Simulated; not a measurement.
# EuSe, a composed functional: a self-consistent calculation at fixed positions

Program: an electronic-structure code (development build), plane waves with its own PAW datasets. The cell is strained, with displaced atoms. It was generated, and needn't be a real material.

## Input

Lengths are in Å, energies in eV and positions fractional. Keys for the starting density, mixing and convergence are left out.

```yaml
crystal:
  lattice:
    - [0.038684, 2.988147, 3.14188]
    - [3.201468, 0.038842, 3.141721]
    - [3.130723, 2.917242, 0.109588]
  atoms:
    - { symbol: Eu, position: [0.974689, 0.976305, 0.039131], spin: 7.0 }
    - { symbol: Se, position: [0.45873, 0.504981, 0.510193] }
kpoints:
  mp_grid: { grid: [3, 3, 3], shift: [0, 0, 0] }
magnetization:
  spin_polarized: true
scf:
  occupations: { method: fermi_dirac }
hamiltonian:
  pseudopotentials: { kind: paw }
  xc:
    exchange: pbe
    correlation: pbe
    exx: { coeff: 0.23, omega: 0.243 }
basis:
  ecutwfc: 420
```

## Result

The hybrid ran on the mesh above. Its free energy and density were then corrected to a 5×5×5 mesh, by adding the change that a PBE run showed between the two meshes.

- Free energy: -14243.2170 eV per cell, -7121.6085 eV per atom (its zero depends on the PAW datasets)
- Valence electrons: 33
- k-points at the start of the run: 14
- Spin: collinear
- Total spin moment of the cell: about 7.0 μB

Electrons near each atom are the smooth valence density's integral over a sphere (radii in Å: Eu 1.40, Se 1.40). The spheres may overlap, only waves up to 11 Å⁻¹ are summed, and the values aren't ionic charges. The spin moments are the program's own, from other spheres that don't overlap.

| Atom | Electrons | Spin moment, μB |
|---|---|---|
| Eu 1 | 14.89 | 6.85 |
| Se 2 | 15.19 | -0.05 |

Long-wave Fourier components of the smooth valence density, as its integral over the cell times exp(-iG·r), in electrons:

| h k l | d, Å | Re | Im |
|---|---|---|---|
| 1 1 1 | 3.594 | -0.82 | -1.30 |
| 1 0 0 | 3.540 | -0.70 | -1.34 |
| 0 1 0 | 3.530 | -1.08 | 2.04 |
| 0 0 1 | 3.427 | -1.28 | -1.90 |
| 0 1 1 | 3.145 | 21.5 | -2.07 |
| 1 1 0 | 3.084 | 20.5 | 5.58 |
| 1 0 1 | 2.932 | 20.2 | 1.28 |
| 1 2 1 | 2.242 | 15.6 | 2.65 |
| 2 1 1 | 2.165 | 14.3 | 4.94 |
| 1 0 -1 | 2.164 | 14.3 | 5.37 |
| 1 -1 0 | 2.157 | 14.8 | 2.46 |
| 1 1 2 | 2.132 | 14.8 | -0.40 |
| 0 1 -1 | 2.087 | 14.1 | 2.76 |
| 1 2 2 | 1.899 | -1.68 | -0.70 |

This state isn't known to be the ground state.
